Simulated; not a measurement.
# O3Re2Rb2, LDA: a self-consistent calculation at fixed positions

Program: an electronic-structure code (development build), plane waves with its own PAW datasets. The cell is a known structure type with other elements put in, then strained and with its atoms displaced. It was generated, and needn't be a real material.

## Input

Lengths are in Å, energies in eV and positions fractional. Keys for the starting density, mixing and convergence are left out.

```yaml
crystal:
  lattice:
    - [2.897052, 5.017667, -0.00254]
    - [-2.895059, 5.016517, 0.001713]
    - [-0.004182, -3.34512, 4.79141]
  atoms:
    - { symbol: O, position: [0.009548, 0.99625, 0.507462] }
    - { symbol: O, position: [0.49404, 0.019394, 0.489826] }
    - { symbol: O, position: [0.014083, 0.501304, 0.516217] }
    - { symbol: Re, position: [0.229728, 0.223075, 0.719027] }
    - { symbol: Re, position: [0.753873, 0.767178, 0.299938] }
    - { symbol: Rb, position: [0.999425, 0.005323, 0.012012] }
    - { symbol: Rb, position: [0.48624, 0.51439, 0.501606] }
kpoints:
  mp_grid: { grid: [4, 4, 4], shift: [0.0, 0.0, 0.5] }
magnetization:
  spin_polarized: false
scf:
  occupations: { method: fermi_dirac }
  lower_state_search: "off"
hamiltonian:
  pseudopotentials: { kind: paw }
  xc: lda
basis:
  ecutwfc: 420
```

## Result

- Free energy: -29216.3389 eV per cell, -4173.7627 eV per atom (its zero depends on the PAW datasets)
- Energy extrapolated to zero smearing: -29216.2421 eV per cell
- Valence electrons: 66
- k-points at the start of the run: 32
- Spin: not polarised

Electrons near each atom are the smooth valence density's integral over a sphere (radii in Å: O 0.95, Re 1.40, Rb 1.40). The spheres may overlap, only waves up to 11 Å⁻¹ are summed, and the values aren't ionic charges.

| Atom | Electrons |
|---|---|
| O 1 | 5.72 |
| O 2 | 5.68 |
| O 3 | 5.64 |
| Re 4 | 13.82 |
| Re 5 | 13.81 |
| Rb 6 | 7.52 |
| Rb 7 | 7.52 |

Long-wave Fourier components of the smooth valence density, as its integral over the cell times exp(-iG·r), in electrons:

| h k l | d, Å | Re | Im |
|---|---|---|---|
| 0 0 1 | 4.791 | -21.6 | 0.38 |
| 0 1 0 | 4.737 | 8.40 | -0.02 |
| 1 1 -1 | 4.737 | 6.10 | -0.43 |
| 1 0 0 | 4.735 | 6.99 | -1.41 |
| 1 0 -1 | 4.117 | -14.3 | -1.44 |
| 1 1 0 | 4.114 | -14.2 | -1.17 |
| 0 1 -1 | 4.111 | -14.4 | -1.03 |
| 0 1 1 | 2.923 | 18.1 | -1.38 |
| 1 1 -2 | 2.922 | 18.4 | 4.28 |
| 1 0 1 | 2.920 | 18.5 | 1.67 |
| 2 1 -1 | 2.897 | 19.1 | 3.98 |
| 1 -1 0 | 2.896 | 19.3 | 0.50 |
| 1 2 -1 | 2.896 | 18.9 | 1.16 |
| 1 0 -2 | 2.496 | 9.20 | 1.96 |

This state isn't known to be the ground state.
